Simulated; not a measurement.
# Si2ThOs2, HSE06: a self-consistent calculation at fixed positions

Program: an electronic-structure code (development build), plane waves with its own PAW datasets. The cell is strained, with displaced atoms. It was generated, and needn't be a real material.

## Input

Lengths are in Å, energies in eV and positions fractional. Keys for the starting density, mixing and convergence are left out.

```yaml
crystal:
  lattice:
    - [-0.037004, 4.170359, -0.004373]
    - [4.134885, -0.037004, 0.010937]
    - [2.036137, 2.071798, -4.903986]
  atoms:
    - { symbol: Si, position: [0.414565, 0.369775, 0.225702] }
    - { symbol: Si, position: [0.643932, 0.618748, 0.747551] }
    - { symbol: Th, position: [0.00493, 0.007531, 0.018072] }
    - { symbol: Os, position: [0.760344, 0.247539, 0.482957] }
    - { symbol: Os, position: [0.257535, 0.771522, 0.481589] }
kpoints:
  mp_grid: { grid: [3, 3, 3], shift: [0, 0, 0] }
magnetization:
  spin_polarized: false
scf:
  occupations: { method: fermi_dirac }
hamiltonian:
  pseudopotentials: { kind: paw }
  xc: hse06
basis:
  ecutwfc: 420
```

## Result

The hybrid ran on the mesh above. Its free energy and density were then corrected to a 5×5×4 mesh, by adding the change that a PBE run showed between the two meshes.

- Free energy: -37284.1591 eV per cell, -7456.8318 eV per atom (its zero depends on the PAW datasets)
- Valence electrons: 52
- k-points at the start of the run: 14
- Spin: not polarised

Electrons near each atom are the smooth valence density's integral over a sphere (radii in Å: Si 1.40, Th 1.40, Os 1.40). The spheres may overlap, only waves up to 11 Å⁻¹ are summed, and the values aren't ionic charges.

| Atom | Electrons |
|---|---|
| Si 1 | 4.23 |
| Si 2 | 4.05 |
| Th 3 | 8.56 |
| Os 4 | 15.17 |
| Os 5 | 15.17 |

Long-wave Fourier components of the smooth valence density, as its integral over the cell times exp(-iG·r), in electrons:

| h k l | d, Å | Re | Im |
|---|---|---|---|
| 0 0 1 | 4.907 | -17.7 | -3.72 |
| 1 0 1 | 3.841 | 2.79 | -0.59 |
| 1 0 0 | 3.835 | 3.22 | 0.32 |
| 0 1 0 | 3.817 | 4.81 | -0.48 |
| 0 1 1 | 3.803 | 1.29 | -1.35 |
| 1 -1 0 | 2.962 | -12.2 | -0.52 |
| 1 1 1 | 2.910 | -12.2 | -0.75 |
| 1 0 2 | 2.576 | 3.59 | -0.63 |
| 0 1 -1 | 2.572 | 2.19 | 0.35 |
| 1 0 -1 | 2.571 | 3.23 | 0.02 |
| 0 1 2 | 2.559 | 4.15 | -0.38 |
| 1 -1 1 | 2.542 | 17.2 | 1.51 |
| 1 -1 -1 | 2.530 | 17.3 | -1.31 |
| 1 1 0 | 2.506 | 16.9 | -1.88 |

This state isn't known to be the ground state.
